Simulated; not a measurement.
# Os2P4, PBEsol: a self-consistent calculation at fixed positions

Program: an electronic-structure code (development build), plane waves with its own PAW datasets. The cell is a known structure type with other elements put in, at an estimated volume. It was generated, and needn't be a real material.

## Input

Lengths are in Å, energies in eV and positions fractional. Keys for the starting density, mixing and convergence are left out.

```yaml
crystal:
  lattice:
    - [5.206088, 0.0, 0.0]
    - [0.0, 5.99419, 0.0]
    - [0.0, 0.0, 2.92094]
  atoms:
    - { symbol: Os, position: [0.0, 0.0, 0.0] }
    - { symbol: Os, position: [0.5, 0.5, 0.5] }
    - { symbol: P, position: [0.1617, 0.3727, 0.0] }
    - { symbol: P, position: [0.8383, 0.6273, 0.0] }
    - { symbol: P, position: [0.6617, 0.1273, 0.5] }
    - { symbol: P, position: [0.3383, 0.8727, 0.5] }
kpoints:
  mp_grid: { grid: [4, 3, 6], shift: [0.5, 0.5, 0.0] }
magnetization:
  spin_polarized: false
scf:
  occupations: { method: fermi_dirac }
  lower_state_search: "off"
hamiltonian:
  pseudopotentials: { kind: paw }
  xc: pbesol
basis:
  ecutwfc: 420
```

## Result

- Free energy: -25465.7246 eV per cell, -4244.2874 eV per atom (its zero depends on the PAW datasets)
- Energy extrapolated to zero smearing: -25465.7230 eV per cell
- Valence electrons: 52
- k-points at the start of the run: 16
- Spin: not polarised

Electrons near each atom are the smooth valence density's integral over a sphere (radii in Å: Os 1.40, P 1.39). The spheres may overlap, only waves up to 11 Å⁻¹ are summed, and the values aren't ionic charges.

| Atom | Electrons |
|---|---|
| Os 1 | 15.23 |
| Os 2 | 15.23 |
| P 3 | 4.91 |
| P 4 | 4.91 |
| P 5 | 4.91 |
| P 6 | 4.91 |

Long-wave Fourier components of the smooth valence density, as its integral over the cell times exp(-iG·r), in electrons:

| h k l | d, Å | Re | Im |
|---|---|---|---|
| 1 1 0 | 3.931 | 18.7 | 0.00 |
| 1 -1 0 | 3.931 | 18.7 | 0.00 |
| 0 2 0 | 2.997 | 17.8 | 0.00 |
| 0 1 1 | 2.626 | 12.2 | 0.00 |
| 0 1 -1 | 2.626 | 12.2 | 0.00 |
| 2 0 0 | 2.603 | 13.2 | 0.00 |
| 1 2 0 | 2.597 | 3.84 | 0.00 |
| 1 -2 0 | 2.597 | -3.84 | 0.00 |
| 1 0 1 | 2.547 | 17.5 | 0.00 |
| 1 0 -1 | 2.547 | 17.5 | 0.00 |
| 2 1 0 | 2.388 | -2.28 | 0.00 |
| 2 -1 0 | 2.388 | 2.28 | 0.00 |
| 1 1 1 | 2.345 | -1.99 | 0.00 |
| 1 1 -1 | 2.345 | -1.99 | 0.00 |

This state isn't known to be the ground state.
